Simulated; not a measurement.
# Pb2Cl4, PBE: a self-consistent calculation at fixed positions

Program: an electronic-structure code (development build), plane waves with its own PAW datasets. The cell is disordered. It was generated, and needn't be a real material.

## Input

Lengths are in Å, energies in eV and positions fractional. Keys for the starting density, mixing and convergence are left out.

```yaml
crystal:
  lattice:
    - [5.175354, 0.128349, 0.676696]
    - [-0.213587, 4.752401, 1.445301]
    - [0.494102, 0.039751, 6.949359]
  atoms:
    - { symbol: Pb, position: [0.960259, 0.445978, 0.301168] }
    - { symbol: Pb, position: [0.639188, 0.869311, 0.963202] }
    - { symbol: Cl, position: [0.888459, 0.462918, 0.739759] }
    - { symbol: Cl, position: [0.404419, 0.545763, 0.508938] }
    - { symbol: Cl, position: [0.458186, 0.112118, 0.327285] }
    - { symbol: Cl, position: [0.318969, 0.383778, 0.923204] }
kpoints:
  mp_grid: { grid: [4, 4, 3], shift: [0.0, 0.0, 0.0] }
magnetization:
  spin_polarized: false
scf:
  occupations: { method: fermi_dirac, width: 0.0693 }
  lower_state_search: "off"
hamiltonian:
  pseudopotentials: { kind: paw }
  xc: pbe
basis:
  ecutwfc: 420
```

## Result

- Free energy: -28132.4453 eV per cell, -4688.7409 eV per atom (its zero depends on the PAW datasets)
- Energy extrapolated to zero smearing: -28132.4146 eV per cell
- Valence electrons: 56
- k-points at the start of the run: 26
- Spin: not polarised

Electrons near each atom are the smooth valence density's integral over a sphere (radii in Å: Pb 1.40, Cl 1.28). The spheres may overlap, only waves up to 11 Å⁻¹ are summed, and the values aren't ionic charges.

| Atom | Electrons |
|---|---|
| Pb 1 | 11.75 |
| Pb 2 | 11.73 |
| Cl 3 | 6.18 |
| Cl 4 | 6.16 |
| Cl 5 | 6.15 |
| Cl 6 | 6.17 |

Long-wave Fourier components of the smooth valence density, as its integral over the cell times exp(-iG·r), in electrons:

| h k l | d, Å | Re | Im |
|---|---|---|---|
| 0 0 1 | 6.524 | 3.75 | -4.61 |
| 1 0 0 | 5.111 | -4.68 | 4.82 |
| 0 1 0 | 4.750 | -13.2 | -2.71 |
| 0 1 1 | 4.527 | 4.57 | 5.19 |
| 1 0 1 | 4.491 | -6.49 | 2.44 |
| 1 0 -1 | 3.677 | -3.00 | 8.42 |
| 1 1 1 | 3.572 | -10.9 | 9.13 |
| 1 -1 0 | 3.556 | -7.13 | 8.80 |
| 1 1 0 | 3.408 | -18.8 | -0.59 |
| 0 1 -1 | 3.394 | 12.2 | 4.03 |
| 0 0 2 | 3.262 | 0.82 | 13.8 |
| 1 -1 -1 | 3.231 | 8.49 | -0.55 |
| 0 1 2 | 3.158 | 10.5 | 7.88 |
| 1 0 2 | 3.044 | -15.0 | -3.91 |

This state isn't known to be the ground state.
